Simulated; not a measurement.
# Yb4Rh4Al4, PBE: a self-consistent calculation at fixed positions

Program: an electronic-structure code (development build), plane waves with its own PAW datasets. The cell matches entry 8101624 of the Crystallography Open Database, at 1.009 times its volume per atom.

## Input

Lengths are in Å, energies in eV and positions fractional. Keys for the starting density, mixing and convergence are left out.

```yaml
crystal:
  lattice:
    - [6.781152, 0.0, 0.0]
    - [0.0, 4.138298, 0.0]
    - [0.0, 0.0, 7.916526]
  atoms:
    - { symbol: Yb, position: [0.03427, 0.25, 0.67825] }
    - { symbol: Yb, position: [0.46573, 0.75, 0.17825] }
    - { symbol: Yb, position: [0.53427, 0.25, 0.82175] }
    - { symbol: Yb, position: [0.96573, 0.75, 0.32175] }
    - { symbol: Rh, position: [0.2647, 0.25, 0.37582] }
    - { symbol: Rh, position: [0.2353, 0.75, 0.87582] }
    - { symbol: Rh, position: [0.7647, 0.25, 0.12418] }
    - { symbol: Rh, position: [0.7353, 0.75, 0.62418] }
    - { symbol: Al, position: [0.13678, 0.25, 0.05922] }
    - { symbol: Al, position: [0.36322, 0.75, 0.55922] }
    - { symbol: Al, position: [0.63678, 0.25, 0.44078] }
    - { symbol: Al, position: [0.86322, 0.75, 0.94078] }
kpoints:
  mp_grid: { grid: [3, 4, 3], shift: [0.0, 0.5, 0.0] }
magnetization:
  spin_polarized: false
scf:
  occupations: { method: fermi_dirac }
  lower_state_search: "off"
hamiltonian:
  pseudopotentials: { kind: paw }
  xc: pbe
basis:
  ecutwfc: 420
```

## Result

- Free energy: -82951.0886 eV per cell, -6912.5907 eV per atom (its zero depends on the PAW datasets)
- Energy extrapolated to zero smearing: -82950.8193 eV per cell
- Valence electrons: 176
- k-points at the start of the run: 8
- Spin: not polarised

Electrons near each atom are the smooth valence density's integral over a sphere (radii in Å: Yb 1.40, Rh 1.40, Al 1.40). The spheres may overlap, only waves up to 11 Å⁻¹ are summed, and the values aren't ionic charges.

| Atom | Electrons |
|---|---|
| Yb 1 | 22.16 |
| Yb 2 | 22.16 |
| Yb 3 | 22.16 |
| Yb 4 | 22.16 |
| Rh 5 | 16.42 |
| Rh 6 | 16.42 |
| Rh 7 | 16.42 |
| Rh 8 | 16.42 |
| Al 9 | 2.27 |
| Al 10 | 2.27 |
| Al 11 | 2.27 |
| Al 12 | 2.27 |

Long-wave Fourier components of the smooth valence density, as its integral over the cell times exp(-iG·r), in electrons:

| h k l | d, Å | Re | Im |
|---|---|---|---|
| 1 0 1 | 5.150 | -27.0 | 0.00 |
| 1 0 -1 | 5.150 | -27.0 | 0.00 |
| 0 0 2 | 3.958 | -42.8 | 0.00 |
| 0 1 1 | 3.667 | 29.3 | 0.00 |
| 0 1 -1 | 3.667 | -29.3 | 0.00 |
| 1 0 2 | 3.418 | 33.8 | 0.00 |
| 1 0 -2 | 3.418 | -33.8 | 0.00 |
| 2 0 0 | 3.391 | 16.8 | 0.00 |
| 1 1 1 | 3.226 | 36.7 | 0.00 |
| 1 1 -1 | 3.226 | 36.7 | 0.00 |
| 1 -1 1 | 3.226 | -36.7 | 0.00 |
| 1 -1 -1 | 3.226 | -36.7 | 0.00 |
| 2 0 1 | 3.117 | 30.2 | 0.00 |
| 2 0 -1 | 3.117 | -30.2 | 0.00 |

This state isn't known to be the ground state.
